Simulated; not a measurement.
# B2Pt6Na2, a composed functional: a self-consistent calculation at fixed positions

Program: an electronic-structure code (development build), plane waves with its own PAW datasets. The cell matches entry 1511249 of the Crystallography Open Database, at 1.015 times its volume per atom.

## Input

Lengths are in Å, energies in eV and positions fractional. Keys for the starting density, mixing and convergence are left out.

```yaml
crystal:
  lattice:
    - [2.78735, 4.827829, 0.0]
    - [-2.78735, 4.827829, 0.0]
    - [0.0, 0.0, 5.531485]
  atoms:
    - { symbol: B, position: [0.3333, 0.3334, 0.5] }
    - { symbol: B, position: [0.6666, 0.6667, 0.5] }
    - { symbol: Pt, position: [0.5, 0.5, 0.2422] }
    - { symbol: Pt, position: [0.5, 0.0, 0.2422] }
    - { symbol: Pt, position: [0.0, 0.5, 0.2422] }
    - { symbol: Pt, position: [0.0, 0.5, 0.7578] }
    - { symbol: Pt, position: [0.5, 0.0, 0.7578] }
    - { symbol: Pt, position: [0.5, 0.5, 0.7578] }
    - { symbol: Na, position: [0.0, 0.0, 0.0] }
    - { symbol: Na, position: [0.0, 0.0, 0.5] }
kpoints:
  mp_grid: { grid: [4, 4, 3], shift: [0.0, 0.0, 0.5] }
magnetization:
  spin_polarized: false
scf:
  occupations: { method: fermi_dirac }
  lower_state_search: "off"
hamiltonian:
  pseudopotentials: { kind: paw }
  xc: { exchange: r2scan, correlation: pbe }
basis:
  ecutwfc: 500
```

## Result

- Free energy: -78504.1677 eV per cell, -7850.4168 eV per atom (its zero depends on the PAW datasets)
- Energy extrapolated to zero smearing: -78504.1079 eV per cell
- Valence electrons: 132
- k-points at the start of the run: 14
- Spin: not polarised

Electrons near each atom are the smooth valence density's integral over a sphere (radii in Å: B 1.15, Pt 1.40, Na 1.40). The spheres may overlap, only waves up to 11 Å⁻¹ are summed, and the values aren't ionic charges.

| Atom | Electrons |
|---|---|
| B 1 | 3.34 |
| B 2 | 3.34 |
| Pt 3 | 17.20 |
| Pt 4 | 17.20 |
| Pt 5 | 17.20 |
| Pt 6 | 17.20 |
| Pt 7 | 17.20 |
| Pt 8 | 17.20 |
| Na 9 | 8.41 |
| Na 10 | 8.37 |

Long-wave Fourier components of the smooth valence density, as its integral over the cell times exp(-iG·r), in electrons:

| h k l | d, Å | Re | Im |
|---|---|---|---|
| 0 0 1 | 5.532 | -0.17 | 0.00 |
| 0 1 0 | 4.828 | -16.0 | 0.00 |
| 1 0 0 | 4.828 | -16.0 | 0.00 |
| 1 1 0 | 4.828 | -16.0 | 0.00 |
| 0 1 1 | 3.637 | 0.54 | 0.00 |
| 0 1 -1 | 3.637 | 0.54 | 0.00 |
| 1 0 1 | 3.637 | 0.54 | 0.00 |
| 1 0 -1 | 3.637 | 0.54 | 0.00 |
| 1 1 1 | 3.637 | 0.54 | 0.00 |
| 1 1 -1 | 3.637 | 0.54 | 0.00 |
| 1 -1 0 | 2.787 | -5.27 | 0.00 |
| 1 2 0 | 2.787 | -5.26 | 0.00 |
| 2 1 0 | 2.787 | -5.26 | 0.00 |
| 0 0 2 | 2.766 | -44.5 | 0.00 |

This state isn't known to be the ground state.
